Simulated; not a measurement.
# Fe2BaTe2, r2SCAN: a self-consistent calculation at fixed positions

Program: an electronic-structure code (development build), plane waves with its own PAW datasets. The cell is a known structure type with other elements put in, then strained and with its atoms displaced. It was generated, and needn't be a real material.

## Input

Lengths are in Å, energies in eV and positions fractional. Keys for the starting density, mixing and convergence are left out.

```yaml
crystal:
  lattice:
    - [-0.103324, 4.273025, 0.035126]
    - [4.359282, -0.103324, 0.075659]
    - [2.005407, 2.027944, -6.463202]
  atoms:
    - { symbol: Fe, position: [0.814385, 0.258636, 0.473007] }
    - { symbol: Fe, position: [0.216745, 0.797484, 0.499367] }
    - { symbol: Ba, position: [0.993959, 0.051963, 0.990168] }
    - { symbol: Te, position: [0.311007, 0.305916, 0.339691] }
    - { symbol: Te, position: [0.662371, 0.67625, 0.686388] }
kpoints:
  mp_grid: { grid: [5, 4, 3], shift: [0.0, 0.0, 0.5] }
magnetization:
  spin_polarized: false
scf:
  occupations: { method: fermi_dirac }
  lower_state_search: "off"
hamiltonian:
  pseudopotentials: { kind: paw }
  xc: r2scan
basis:
  ecutwfc: 500
```

## Result

- Free energy: -28924.4222 eV per cell, -5784.8844 eV per atom (its zero depends on the PAW datasets)
- Energy extrapolated to zero smearing: -28924.3233 eV per cell
- Valence electrons: 74
- k-points at the start of the run: 31
- Spin: not polarised

Electrons near each atom are the smooth valence density's integral over a sphere (radii in Å: Fe 1.40, Ba 1.40, Te 1.40). The spheres may overlap, only waves up to 11 Å⁻¹ are summed, and the values aren't ionic charges.

| Atom | Electrons |
|---|---|
| Fe 1 | 16.34 |
| Fe 2 | 16.25 |
| Ba 3 | 7.35 |
| Te 4 | 14.85 |
| Te 5 | 14.37 |

Long-wave Fourier components of the smooth valence density, as its integral over the cell times exp(-iG·r), in electrons:

| h k l | d, Å | Re | Im |
|---|---|---|---|
| 0 0 1 | 6.515 | -34.8 | -1.03 |
| 0 1 0 | 4.175 | -1.04 | -2.85 |
| 0 1 1 | 4.084 | -15.1 | -0.52 |
| 1 0 0 | 4.079 | 2.80 | -1.46 |
| 1 0 1 | 4.035 | -14.3 | 0.57 |
| 0 0 2 | 3.257 | 15.7 | 6.48 |
| 0 1 -1 | 3.133 | 21.7 | 1.56 |
| 1 -1 0 | 3.124 | 1.46 | 0.16 |
| 1 0 -1 | 3.073 | 13.5 | 4.76 |
| 0 1 2 | 3.020 | 28.3 | -2.72 |
| 1 0 2 | 3.017 | 25.2 | -0.71 |
| 1 1 1 | 2.977 | -0.98 | 4.62 |
| 1 -1 1 | 2.832 | 14.3 | 5.22 |
| 1 -1 -1 | 2.803 | 15.0 | -0.07 |

This state isn't known to be the ground state.
